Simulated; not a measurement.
# RbCd4Br3, PBE: a self-consistent calculation at fixed positions

Program: an electronic-structure code (development build), plane waves with its own PAW datasets. The cell is a known structure type with other elements put in, at an estimated volume. It was generated, and needn't be a real material.

## Input

Lengths are in Å, energies in eV and positions fractional. Keys for the starting density, mixing and convergence are left out.

```yaml
crystal:
  lattice:
    - [4.717686, 0.0, 0.0]
    - [-2.358843, 4.085639, 0.0]
    - [-2.358843, 1.36188, 12.982627]
  atoms:
    - { symbol: Rb, position: [0.5, 0.5, 0.5] }
    - { symbol: Cd, position: [0.08647, 0.91353, 0.25941] }
    - { symbol: Cd, position: [0.91353, 0.08647, 0.74059] }
    - { symbol: Cd, position: [0.30242, 0.69758, 0.90726] }
    - { symbol: Cd, position: [0.69758, 0.30242, 0.09274] }
    - { symbol: Br, position: [0.231, 0.769, 0.693] }
    - { symbol: Br, position: [0.769, 0.231, 0.307] }
    - { symbol: Br, position: [0.0, 0.0, 0.0] }
kpoints:
  mp_grid: { grid: [5, 5, 2], shift: [0.5, 0.5, 0.0] }
magnetization:
  spin_polarized: false
scf:
  occupations: { method: methfessel_paxton, width: 0.0417 }
  lower_state_search: "off"
hamiltonian:
  pseudopotentials: { kind: paw }
  xc: pbe
basis:
  ecutwfc: 420
```

## Result

- Free energy: -44635.2026 eV per cell, -5579.4003 eV per atom (its zero depends on the PAW datasets)
- Energy extrapolated to zero smearing: -44635.2027 eV per cell
- Valence electrons: 110
- k-points at the start of the run: 18
- Spin: not polarised

Electrons near each atom are the smooth valence density's integral over a sphere (radii in Å: Rb 1.40, Cd 1.40, Br 1.40). The spheres may overlap, only waves up to 11 Å⁻¹ are summed, and the values aren't ionic charges.

| Atom | Electrons |
|---|---|
| Rb 1 | 7.45 |
| Cd 2 | 18.71 |
| Cd 3 | 18.71 |
| Cd 4 | 18.66 |
| Cd 5 | 18.66 |
| Br 6 | 6.13 |
| Br 7 | 6.13 |
| Br 8 | 6.02 |

Long-wave Fourier components of the smooth valence density, as its integral over the cell times exp(-iG·r), in electrons:

| h k l | d, Å | Re | Im |
|---|---|---|---|
| 0 0 1 | 12.983 | 23.8 | 0.00 |
| 0 0 2 | 6.491 | -17.5 | 0.00 |
| 0 0 3 | 4.327 | 6.91 | 0.00 |
| 0 1 0 | 4.063 | 16.6 | 0.00 |
| 1 0 0 | 4.063 | 16.6 | 0.00 |
| 1 -1 -1 | 4.063 | 16.6 | 0.00 |
| 0 1 1 | 3.999 | -8.69 | 0.00 |
| 1 0 -1 | 3.999 | -8.69 | 0.00 |
| 1 -1 0 | 3.999 | -8.67 | 0.00 |
| 0 1 -1 | 3.767 | 6.66 | 0.00 |
| 1 -1 -2 | 3.767 | 6.64 | 0.00 |
| 1 0 1 | 3.767 | 6.66 | 0.00 |
| 0 1 2 | 3.618 | -54.3 | 0.00 |
| 1 -1 1 | 3.618 | -54.3 | 0.00 |

This state isn't known to be the ground state.
